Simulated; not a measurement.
# O8Li2V2Cl2, PBE: a self-consistent calculation at fixed positions

Program: an electronic-structure code (development build), plane waves with its own PAW datasets. The cell is a known structure type with other elements put in, at an estimated volume. It was generated, and needn't be a real material.

## Input

Lengths are in Å, energies in eV and positions fractional. Keys for the starting density, mixing and convergence are left out.

```yaml
crystal:
  lattice:
    - [2.92301258, 4.3697, 0.0]
    - [2.92301258, -4.3697, 0.0]
    - [0.0, 0.0, -6.51848205]
  atoms:
    - { symbol: O, position: [0.695, 0.761, 0.75] }
    - { symbol: O, position: [0.305, 0.239, 0.25] }
    - { symbol: O, position: [0.761, 0.695, 0.25] }
    - { symbol: O, position: [0.239, 0.305, 0.75] }
    - { symbol: Li, position: [0.676, 0.324, 0.75] }
    - { symbol: Li, position: [0.324, 0.676, 0.25] }
    - { symbol: V, position: [0.0, 0.0, 0.0], spin: 2.0 }
    - { symbol: V, position: [0.0, 0.0, 0.5], spin: -2.0 }
    - { symbol: Cl, position: [0.3504, 0.6496, 0.75] }
    - { symbol: Cl, position: [0.6496, 0.3504, 0.25] }
    - { symbol: O, position: [0.247, 0.753, 0.957] }
    - { symbol: O, position: [0.753, 0.247, 0.457] }
    - { symbol: O, position: [0.753, 0.247, 0.043] }
    - { symbol: O, position: [0.247, 0.753, 0.543] }
kpoints:
  mp_grid: { grid: [4, 4, 3], shift: [0.0, 0.0, 0.0] }
magnetization:
  spin_polarized: true
scf:
  occupations: { method: gaussian, width: 0.0996 }
hamiltonian:
  pseudopotentials: { kind: paw }
  xc: pbe
basis:
  ecutwfc: 420
```

## Result

- Free energy: -12916.4868 eV per cell, -922.6062 eV per atom (its zero depends on the PAW datasets)
- Energy extrapolated to zero smearing: -12916.4867 eV per cell
- Valence electrons: 94
- k-points at the start of the run: 17
- Spin: collinear
- Total spin moment of the cell: about 0.0 μB

Electrons near each atom are the smooth valence density's integral over a sphere (radii in Å: O 0.95, Li 1.40, V 1.40, Cl 1.28). The spheres may overlap, only waves up to 11 Å⁻¹ are summed, and the values aren't ionic charges. The spin moments are the program's own, from other spheres that don't overlap.

| Atom | Electrons | Spin moment, μB |
|---|---|---|
| O 1 | 5.71 | 0.00 |
| O 2 | 5.71 | 0.00 |
| O 3 | 5.71 | 0.00 |
| O 4 | 5.71 | 0.00 |
| Li 5 | 2.90 | 0.00 |
| Li 6 | 2.90 | 0.00 |
| V 7 | 11.89 | 2.09 |
| V 8 | 11.89 | -2.09 |
| Cl 9 | 7.98 | 0.00 |
| Cl 10 | 7.98 | 0.00 |
| O 11 | 5.75 | -0.04 |
| O 12 | 5.75 | 0.04 |
| O 13 | 5.75 | -0.04 |
| O 14 | 5.75 | 0.04 |

Long-wave Fourier components of the smooth valence density, as its integral over the cell times exp(-iG·r), in electrons:

| h k l | d, Å | Re | Im |
|---|---|---|---|
| 0 1 0 | 4.859 | 10.8 | 0.00 |
| 1 0 0 | 4.859 | 10.8 | 0.00 |
| 1 -1 0 | 4.370 | 13.2 | 0.00 |
| 0 1 1 | 3.896 | -9.02 | 0.00 |
| 0 1 -1 | 3.896 | 9.02 | 0.00 |
| 1 0 1 | 3.896 | 9.02 | 0.00 |
| 1 0 -1 | 3.896 | -9.02 | 0.00 |
| 1 -1 1 | 3.630 | -11.9 | 0.00 |
| 1 -1 -1 | 3.630 | 11.9 | 0.00 |
| 0 0 2 | 3.259 | 4.25 | 0.00 |
| 1 1 0 | 2.923 | 26.6 | 0.00 |
| 0 1 2 | 2.707 | 22.7 | 0.00 |
| 0 1 -2 | 2.707 | 22.7 | 0.00 |
| 1 0 2 | 2.707 | 22.7 | 0.00 |

This state isn't known to be the ground state.
